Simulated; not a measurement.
# Sc4Br8, r2SCAN: a self-consistent calculation at fixed positions

Program: an electronic-structure code (development build), plane waves with its own PAW datasets. The cell is a known structure type with other elements put in, at an estimated volume, with no exact symmetry. It was generated, and needn't be a real material.

## Input

Lengths are in Å, energies in eV and positions fractional. Keys for the starting density, mixing and convergence are left out.

```yaml
crystal:
  lattice:
    - [7.86796242, 0.04868454, -0.15115171]
    - [0.02632154, 4.19567343, -0.01392538]
    - [-0.20348021, -0.03467392, 10.53485279]
  atoms:
    - { symbol: Sc, position: [0.289394, 0.256069, 0.155326] }
    - { symbol: Sc, position: [0.213363, 0.740508, 0.658658] }
    - { symbol: Sc, position: [0.799805, 0.215074, 0.338586] }
    - { symbol: Sc, position: [0.729279, 0.752136, 0.835761] }
    - { symbol: Br, position: [0.91463, 0.240221, 0.630858] }
    - { symbol: Br, position: [0.595656, 0.759144, 0.140875] }
    - { symbol: Br, position: [0.403552, 0.259931, 0.857279] }
    - { symbol: Br, position: [0.097538, 0.753257, 0.364775] }
    - { symbol: Br, position: [0.873943, 0.240361, 0.032385] }
    - { symbol: Br, position: [0.608006, 0.727047, 0.540825] }
    - { symbol: Br, position: [0.384447, 0.288806, 0.457888] }
    - { symbol: Br, position: [0.105522, 0.732086, 0.964598] }
kpoints:
  mp_grid: { grid: [3, 4, 2], shift: [0.0, 0.5, 0.5] }
magnetization:
  spin_polarized: false
scf:
  occupations: { method: fermi_dirac, width: 0.0176 }
  lower_state_search: "off"
hamiltonian:
  pseudopotentials: { kind: paw }
  xc: r2scan
basis:
  ecutwfc: 500
```

## Result

- Free energy: -30914.5204 eV per cell, -2576.2100 eV per atom (its zero depends on the PAW datasets)
- Energy extrapolated to zero smearing: -30914.5068 eV per cell
- Valence electrons: 100
- k-points at the start of the run: 12
- Spin: not polarised

Electrons near each atom are the smooth valence density's integral over a sphere (radii in Å: Sc 1.40, Br 1.40). The spheres may overlap, only waves up to 11 Å⁻¹ are summed, and the values aren't ionic charges.

| Atom | Electrons |
|---|---|
| Sc 1 | 9.12 |
| Sc 2 | 9.13 |
| Sc 3 | 9.13 |
| Sc 4 | 9.12 |
| Br 5 | 6.05 |
| Br 6 | 6.05 |
| Br 7 | 6.05 |
| Br 8 | 6.06 |
| Br 9 | 6.14 |
| Br 10 | 6.14 |
| Br 11 | 6.15 |
| Br 12 | 6.13 |

Long-wave Fourier components of the smooth valence density, as its integral over the cell times exp(-iG·r), in electrons:

| h k l | d, Å | Re | Im |
|---|---|---|---|
| 0 0 1 | 10.529 | -0.38 | 0.21 |
| 1 0 0 | 7.863 | 1.54 | -0.05 |
| 1 0 -1 | 6.420 | 0.18 | 0.45 |
| 1 0 1 | 6.187 | -0.13 | 1.31 |
| 0 0 2 | 5.264 | 1.12 | -0.33 |
| 1 0 -2 | 4.454 | 12.4 | -2.09 |
| 1 0 2 | 4.299 | -11.7 | 1.14 |
| 0 1 0 | 4.195 | -0.53 | 0.25 |
| 2 0 0 | 3.932 | -17.9 | 2.66 |
| 0 1 -1 | 3.906 | 16.3 | 1.21 |
| 0 1 1 | 3.889 | -15.6 | -2.31 |
| 2 0 -1 | 3.731 | -4.92 | 1.21 |
| 1 1 0 | 3.720 | 1.28 | 3.68 |
| 1 -1 0 | 3.683 | 2.09 | 3.05 |

This state isn't known to be the ground state.
